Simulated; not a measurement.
# O6Ga2Mg2, r2SCAN with spin-orbit coupling: a self-consistent calculation at fixed positions

Program: an electronic-structure code (development build), plane waves with its own PAW datasets. The cell is a known structure type with other elements put in, at an estimated volume. It was generated, and needn't be a real material.

## Input

Lengths are in Å, energies in eV and positions fractional. Keys for the starting density, mixing and convergence are left out.

```yaml
crystal:
  lattice:
    - [2.481847, 0.0, 0.0]
    - [1.240923, -4.058959, 0.0]
    - [0.0, 0.0, -6.157239]
  atoms:
    - { symbol: O, position: [0.073, 0.854, 0.75] }
    - { symbol: O, position: [0.927, 0.146, 0.25] }
    - { symbol: Ga, position: [0.0, 0.0, 0.0] }
    - { symbol: Ga, position: [0.0, 0.0, 0.5] }
    - { symbol: O, position: [0.363, 0.274, 0.559] }
    - { symbol: O, position: [0.637, 0.726, 0.059] }
    - { symbol: O, position: [0.637, 0.726, 0.441] }
    - { symbol: O, position: [0.363, 0.274, 0.941] }
    - { symbol: Mg, position: [0.253, 0.494, 0.25] }
    - { symbol: Mg, position: [0.747, 0.506, 0.75] }
kpoints:
  mp_grid: { grid: [7, 5, 3], shift: [0.0, 0.5, 0.0] }
magnetization:
  noncollinear: true
  spin_orbit: true
scf:
  occupations: { method: fermi_dirac }
hamiltonian:
  pseudopotentials: { kind: paw_fr }
  xc: r2scan
basis:
  ecutwfc: 500
```

## Result

- Free energy: -14828.1213 eV per cell, -1482.8121 eV per atom (its zero depends on the PAW datasets)
- Energy extrapolated to zero smearing: -14828.0241 eV per cell
- Valence electrons: 82
- k-points at the start of the run: 36
- Spin: spinor wavefunctions, with every site's spin moment under 0.01 μB

Electrons near each atom are the smooth valence density's integral over a sphere (radii in Å: O 0.95, Ga 1.40, Mg 1.40). The spheres may overlap, only waves up to 11 Å⁻¹ are summed, and the values aren't ionic charges.

| Atom | Electrons |
|---|---|
| O 1 | 6.24 |
| O 2 | 6.24 |
| Ga 3 | 17.45 |
| Ga 4 | 17.45 |
| O 5 | 6.14 |
| O 6 | 6.14 |
| O 7 | 6.14 |
| O 8 | 6.14 |
| Mg 9 | 11.38 |
| Mg 10 | 11.38 |

Long-wave Fourier components of the smooth valence density, as its integral over the cell times exp(-iG·r), in electrons:

| h k l | d, Å | Re | Im |
|---|---|---|---|
| 0 1 0 | 4.059 | 7.73 | 0.00 |
| 0 1 1 | 3.389 | -1.39 | 0.00 |
| 0 1 -1 | 3.389 | 1.39 | 0.00 |
| 0 0 2 | 3.079 | 8.10 | 0.00 |
| 0 1 2 | 2.453 | 22.6 | 0.00 |
| 0 1 -2 | 2.453 | 22.6 | 0.00 |
| 1 0 0 | 2.373 | 12.4 | 0.00 |
| 1 1 0 | 2.373 | 12.4 | 0.00 |
| 1 0 1 | 2.215 | -5.18 | 0.00 |
| 1 0 -1 | 2.215 | 5.18 | 0.00 |
| 1 1 1 | 2.215 | 5.18 | 0.00 |
| 1 1 -1 | 2.215 | -5.18 | 0.00 |
| 0 2 0 | 2.030 | 11.9 | 0.00 |
| 0 2 1 | 1.927 | -6.23 | 0.00 |

A later search on this cell and these settings reached a lower state, so the state above isn't the ground state.
